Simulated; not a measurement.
# Li2SnZn, PBEsol: a self-consistent calculation at fixed positions

Program: an electronic-structure code (development build), plane waves with its own PAW datasets. The cell is strained, with displaced atoms. It was generated, and needn't be a real material.

## Input

Lengths are in Å, energies in eV and positions fractional. Keys for the starting density, mixing and convergence are left out.

```yaml
crystal:
  lattice:
    - [-0.004033, 3.357486, 3.364786]
    - [3.355154, 0.001678, 3.359075]
    - [3.357663, 3.354284, -0.000831]
  atoms:
    - { symbol: Li, position: [0.294858, 0.181449, 0.201116] }
    - { symbol: Li, position: [0.724517, 0.721879, 0.816995] }
    - { symbol: Sn, position: [0.031096, 0.008492, 0.950681] }
    - { symbol: Zn, position: [0.489099, 0.427494, 0.546168] }
kpoints:
  mp_grid: { grid: [5, 5, 5], shift: [0.5, 0.5, 0.0] }
magnetization:
  spin_polarized: false
scf:
  occupations: { method: fermi_dirac, width: 0.0661 }
  lower_state_search: "off"
hamiltonian:
  pseudopotentials: { kind: paw }
  xc: pbesol
basis:
  ecutwfc: 420
```

## Result

- Free energy: -9637.4044 eV per cell, -2409.3511 eV per atom (its zero depends on the PAW datasets)
- Energy extrapolated to zero smearing: -9637.3949 eV per cell
- Valence electrons: 32
- k-points at the start of the run: 63
- Spin: not polarised

Electrons near each atom are the smooth valence density's integral over a sphere (radii in Å: Li 1.40, Sn 1.40, Zn 1.40). The spheres may overlap, only waves up to 11 Å⁻¹ are summed, and the values aren't ionic charges.

| Atom | Electrons |
|---|---|
| Li 1 | 2.76 |
| Li 2 | 2.74 |
| Sn 3 | 12.22 |
| Zn 4 | 11.00 |

Long-wave Fourier components of the smooth valence density, as its integral over the cell times exp(-iG·r), in electrons:

| h k l | d, Å | Re | Im |
|---|---|---|---|
| 1 0 0 | 3.883 | -0.76 | -2.51 |
| 0 0 1 | 3.878 | 1.83 | 5.64 |
| 1 1 1 | 3.877 | -0.55 | -1.81 |
| 0 1 0 | 3.874 | 1.83 | -4.55 |
| 1 1 0 | 3.362 | 12.6 | 1.34 |
| 0 1 1 | 3.358 | 14.1 | 2.88 |
| 1 0 1 | 3.355 | 13.7 | -0.50 |
| 1 0 -1 | 2.378 | 15.1 | -0.55 |
| 2 1 1 | 2.377 | 16.4 | 1.72 |
| 1 -1 0 | 2.374 | 15.9 | -4.74 |
| 1 2 1 | 2.374 | 14.6 | 6.07 |
| 0 1 -1 | 2.373 | 14.2 | 3.73 |
| 1 1 2 | 2.373 | 15.8 | 2.22 |
| 2 1 0 | 2.029 | 0.33 | -5.69 |

This state isn't known to be the ground state.
